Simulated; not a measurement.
# Fe4Sb4S4, a composed functional: a self-consistent calculation at fixed positions

Program: an electronic-structure code (development build), plane waves with its own PAW datasets. The cell is strained, with displaced atoms. It was generated, and needn't be a real material.

## Input

Lengths are in Å, energies in eV and positions fractional. Keys for the starting density, mixing and convergence are left out.

```yaml
crystal:
  lattice:
    - [6.030413, -0.035893, 0.148876]
    - [-0.035356, 6.274694, -0.046816]
    - [2.409621, -0.057546, 5.740508]
  atoms:
    - { symbol: Fe, position: [0.709369, 0.021745, 0.293516] }
    - { symbol: Fe, position: [0.290697, 0.506919, 0.224997] }
    - { symbol: Fe, position: [0.294329, 0.970143, 0.705228] }
    - { symbol: Fe, position: [0.713453, 0.467896, 0.796844] }
    - { symbol: Sb, position: [0.153988, 0.136953, 0.132682] }
    - { symbol: Sb, position: [0.842423, 0.630637, 0.356262] }
    - { symbol: Sb, position: [0.843608, 0.874739, 0.871525] }
    - { symbol: Sb, position: [0.156417, 0.380877, 0.616318] }
    - { symbol: S, position: [0.629799, 0.13406, 0.680963] }
    - { symbol: S, position: [0.340035, 0.651275, 0.836694] }
    - { symbol: S, position: [0.354401, 0.843478, 0.329957] }
    - { symbol: S, position: [0.61928, 0.36904, 0.18445] }
kpoints:
  mp_grid: { grid: [3, 3, 3], shift: [0.0, 0.0, 0.5] }
magnetization:
  spin_polarized: false
scf:
  occupations: { method: fermi_dirac }
  lower_state_search: "off"
hamiltonian:
  pseudopotentials: { kind: paw }
  xc: { exchange: slater, correlation: pbe }
basis:
  ecutwfc: 420
```

## Result

- Free energy: -46097.2585 eV per cell, -3841.4382 eV per atom (its zero depends on the PAW datasets)
- Energy extrapolated to zero smearing: -46097.2073 eV per cell
- Valence electrons: 148
- k-points at the start of the run: 14
- Spin: not polarised

Electrons near each atom are the smooth valence density's integral over a sphere (radii in Å: Fe 1.40, Sb 1.40, S 1.32). The spheres may overlap, only waves up to 11 Å⁻¹ are summed, and the values aren't ionic charges.

| Atom | Electrons |
|---|---|
| Fe 1 | 15.95 |
| Fe 2 | 16.37 |
| Fe 3 | 16.11 |
| Fe 4 | 15.87 |
| Sb 5 | 13.08 |
| Sb 6 | 13.06 |
| Sb 7 | 13.09 |
| Sb 8 | 13.17 |
| S 9 | 5.36 |
| S 10 | 5.25 |
| S 11 | 5.30 |
| S 12 | 5.46 |

Long-wave Fourier components of the smooth valence density, as its integral over the cell times exp(-iG·r), in electrons:

| h k l | d, Å | Re | Im |
|---|---|---|---|
| 0 1 0 | 6.274 | -1.01 | -0.74 |
| 0 0 1 | 5.679 | -1.39 | -2.30 |
| 1 0 0 | 5.503 | 1.45 | -0.68 |
| 1 0 1 | 5.142 | 0.26 | 2.80 |
| 0 1 -1 | 4.242 | 5.03 | -2.63 |
| 0 1 1 | 4.180 | 2.28 | 1.90 |
| 1 -1 0 | 4.147 | 9.19 | 1.17 |
| 1 1 0 | 4.127 | -10.7 | 2.10 |
| 1 -1 1 | 4.012 | 42.3 | -8.09 |
| 1 1 1 | 3.943 | 40.6 | 1.14 |
| 1 0 -1 | 3.329 | 1.03 | 2.84 |
| 0 2 0 | 3.137 | 40.9 | 4.85 |
| 1 0 2 | 3.091 | -31.8 | -1.75 |
| 2 0 1 | 3.006 | 0.16 | 0.52 |

This state isn't known to be the ground state.
